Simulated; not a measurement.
# LiCoF2, r2SCAN: a self-consistent calculation at fixed positions

Program: an electronic-structure code (development build), plane waves with its own PAW datasets. The cell is a known structure type with other elements put in, then strained and with its atoms displaced. It was generated, and needn't be a real material.

## Input

Lengths are in Å, energies in eV and positions fractional. Keys for the starting density, mixing and convergence are left out.

```yaml
crystal:
  lattice:
    - [1.4417, 2.637789, -0.007698]
    - [-1.39915, 2.613223, -0.090617]
    - [0.123759, -1.844765, 5.012097]
  atoms:
    - { symbol: Li, position: [0.491492, 0.452045, 0.486083] }
    - { symbol: Co, position: [0.974026, 0.99569, 0.999302] }
    - { symbol: F, position: [0.226855, 0.294746, 0.754041] }
    - { symbol: F, position: [0.655215, 0.752218, 0.206638] }
kpoints:
  mp_grid: { grid: [7, 7, 4], shift: [0.5, 0.5, 0.5] }
magnetization:
  spin_polarized: false
scf:
  occupations: { method: gaussian, width: 0.0738 }
  lower_state_search: "off"
hamiltonian:
  pseudopotentials: { kind: paw }
  xc: r2scan
basis:
  ecutwfc: 500
```

## Result

- Free energy: -6955.4599 eV per cell, -1738.8650 eV per atom (its zero depends on the PAW datasets)
- Energy extrapolated to zero smearing: -6955.4523 eV per cell
- Valence electrons: 34
- k-points at the start of the run: 98
- Spin: not polarised

Electrons near each atom are the smooth valence density's integral over a sphere (radii in Å: Li 1.40, Co 1.39, F 0.96). The spheres may overlap, only waves up to 11 Å⁻¹ are summed, and the values aren't ionic charges.

| Atom | Electrons |
|---|---|
| Li 1 | 2.98 |
| Co 2 | 17.19 |
| F 3 | 6.79 |
| F 4 | 6.82 |

Long-wave Fourier components of the smooth valence density, as its integral over the cell times exp(-iG·r), in electrons:

| h k l | d, Å | Re | Im |
|---|---|---|---|
| 0 0 1 | 4.971 | 14.6 | 0.12 |
| 1 1 -1 | 2.601 | 11.9 | 1.92 |
| 1 0 0 | 2.493 | 7.66 | 0.97 |
| 0 0 2 | 2.485 | 4.01 | -1.90 |
| 1 1 0 | 2.446 | 3.89 | 0.72 |
| 0 1 0 | 2.417 | 8.49 | -0.02 |
| 0 1 -1 | 2.400 | 3.68 | 3.17 |
| 1 0 -1 | 2.360 | 3.54 | -0.60 |
| 1 1 -2 | 2.186 | 20.3 | 1.93 |
| 1 0 1 | 2.117 | 18.6 | 5.66 |
| 0 1 1 | 2.001 | 18.9 | 0.68 |
| 0 1 -2 | 1.973 | 6.98 | 0.46 |
| 1 1 1 | 1.933 | 4.58 | -0.05 |
| 1 0 -2 | 1.893 | 7.24 | 1.54 |

This state isn't known to be the ground state.
